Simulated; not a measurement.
# NpN2, a composed functional: a self-consistent calculation at fixed positions

Program: an electronic-structure code (development build), plane waves with its own PAW datasets. The cell matches entry 4117452 of the Crystallography Open Database, at 1.032 times its volume per atom.

## Input

Lengths are in Å, energies in eV and positions fractional. Keys for the starting density, mixing and convergence are left out.

```yaml
crystal:
  lattice:
    - [0.0, 2.690126, 2.690126]
    - [2.690126, 0.0, 2.690126]
    - [2.690126, 2.690126, 0.0]
  atoms:
    - { symbol: Np, position: [0.0, 0.0, 0.0], spin: 3.0 }
    - { symbol: "N", position: [0.25, 0.25, 0.25], spin: 0.0 }
    - { symbol: "N", position: [0.75, 0.75, 0.75], spin: 0.0 }
kpoints:
  mp_grid: { grid: [6, 6, 6], shift: [0, 0, 0] }
magnetization:
  spin_polarized: true
scf:
  occupations: { method: methfessel_paxton, width: 0.1426 }
hamiltonian:
  pseudopotentials: { kind: paw }
  xc:
    exchange: pbe
    correlation: pbe
    exx: { coeff: 0.311, omega: 0.213 }
basis:
  ecutwfc: 420
```

## Result

- Free energy: -15332.6451 eV per cell, -5110.8817 eV per atom (its zero depends on the PAW datasets)
- Energy extrapolated to zero smearing: -15332.6454 eV per cell
- Valence electrons: 25
- k-points at the start of the run: 16
- Spin: collinear
- Total spin moment of the cell: about 1.0 μB

Electrons near each atom are the smooth valence density's integral over a sphere (radii in Å: Np 1.40, N 1.02). The spheres may overlap, only waves up to 11 Å⁻¹ are summed, and the values aren't ionic charges. The spin moments are the program's own, from other spheres that don't overlap.

| Atom | Electrons | Spin moment, μB |
|---|---|---|
| Np 1 | 12.15 | 1.96 |
| N 2 | 4.87 | -0.61 |
| N 3 | 4.87 | -0.61 |

Long-wave Fourier components of the smooth valence density, as the integral over the cell of the density times exp(-iG·r), in electrons:

| h k l | d, Å | Re | Im |
|---|---|---|---|
| 0 0 1 | 3.106 | 6.69 | 0.00 |
| 0 1 0 | 3.106 | 6.69 | 0.00 |
| 1 0 0 | 3.106 | 6.69 | 0.00 |
| 1 1 1 | 3.106 | 6.69 | 0.00 |
| 0 1 1 | 2.690 | -0.93 | 0.00 |
| 1 0 1 | 2.690 | -0.90 | 0.00 |
| 1 1 0 | 2.690 | -0.93 | 0.00 |
| 0 1 -1 | 1.902 | 6.03 | 0.00 |
| 1 0 -1 | 1.902 | 6.05 | 0.00 |
| 1 1 2 | 1.902 | 6.03 | 0.00 |
| 1 2 1 | 1.902 | 6.05 | 0.00 |
| 1 -1 0 | 1.902 | 6.03 | 0.00 |
| 2 1 1 | 1.902 | 6.03 | 0.00 |
| 0 1 2 | 1.622 | 1.20 | 0.00 |

This state isn't known to be the ground state. An open f shell has many self-consistent states, and a run often ends in a higher one.
